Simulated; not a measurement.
# Se2Na2Cu2, PBEsol: a self-consistent calculation at fixed positions

Program: an electronic-structure code (development build), plane waves with its own PAW datasets. The cell matches entry 7221370 of the Crystallography Open Database, at 0.965 times its volume per atom.

## Input

Lengths are in Å, energies in eV and positions fractional. Keys for the starting density, mixing and convergence are left out.

```yaml
crystal:
  lattice:
    - [4.05154065, 0.0, 0.0]
    - [0.0, 4.05154065, 0.0]
    - [0.0, 0.0, 6.73939201]
  atoms:
    - { symbol: Se, position: [0.25, 0.25, 0.723] }
    - { symbol: Se, position: [0.75, 0.75, 0.277] }
    - { symbol: Na, position: [0.25, 0.25, 0.151] }
    - { symbol: Na, position: [0.75, 0.75, 0.849] }
    - { symbol: Cu, position: [0.75, 0.25, 0.5] }
    - { symbol: Cu, position: [0.25, 0.75, 0.5] }
kpoints:
  mp_grid: { grid: [5, 5, 3], shift: [0.5, 0.5, 0.5] }
magnetization:
  spin_polarized: false
scf:
  occupations: { method: fermi_dirac }
  lower_state_search: "off"
hamiltonian:
  pseudopotentials: { kind: paw }
  xc: pbesol
basis:
  ecutwfc: 420
```

## Result

- Free energy: -26981.2097 eV per cell, -4496.8683 eV per atom (its zero depends on the PAW datasets)
- Energy extrapolated to zero smearing: -26981.2095 eV per cell
- Valence electrons: 88
- k-points at the start of the run: 12
- Spin: not polarised

Electrons near each atom are the smooth valence density's integral over a sphere (radii in Å: Se 1.40, Na 1.40, Cu 1.40). The spheres may overlap, only waves up to 11 Å⁻¹ are summed, and the values aren't ionic charges.

| Atom | Electrons |
|---|---|
| Se 1 | 15.16 |
| Se 2 | 15.16 |
| Na 3 | 8.31 |
| Na 4 | 8.31 |
| Cu 5 | 18.51 |
| Cu 6 | 18.51 |

Long-wave Fourier components of the smooth valence density, as its integral over the cell times exp(-iG·r), in electrons:

| h k l | d, Å | Re | Im |
|---|---|---|---|
| 0 0 1 | 6.739 | -31.1 | 0.00 |
| 0 1 1 | 3.472 | 12.0 | 0.00 |
| 0 1 -1 | 3.472 | -12.0 | 0.00 |
| 1 0 1 | 3.472 | 12.0 | 0.00 |
| 1 0 -1 | 3.472 | -12.0 | 0.00 |
| 0 0 2 | 3.370 | 3.92 | 0.00 |
| 1 1 0 | 2.865 | -5.62 | 0.00 |
| 1 -1 0 | 2.865 | 5.62 | 0.00 |
| 1 1 1 | 2.636 | -31.4 | 0.00 |
| 1 1 -1 | 2.636 | -31.4 | 0.00 |
| 1 -1 1 | 2.636 | 31.4 | 0.00 |
| 1 -1 -1 | 2.636 | 31.4 | 0.00 |
| 0 1 2 | 2.591 | -18.2 | 0.00 |
| 0 1 -2 | 2.591 | 18.2 | 0.00 |

This state isn't known to be the ground state.
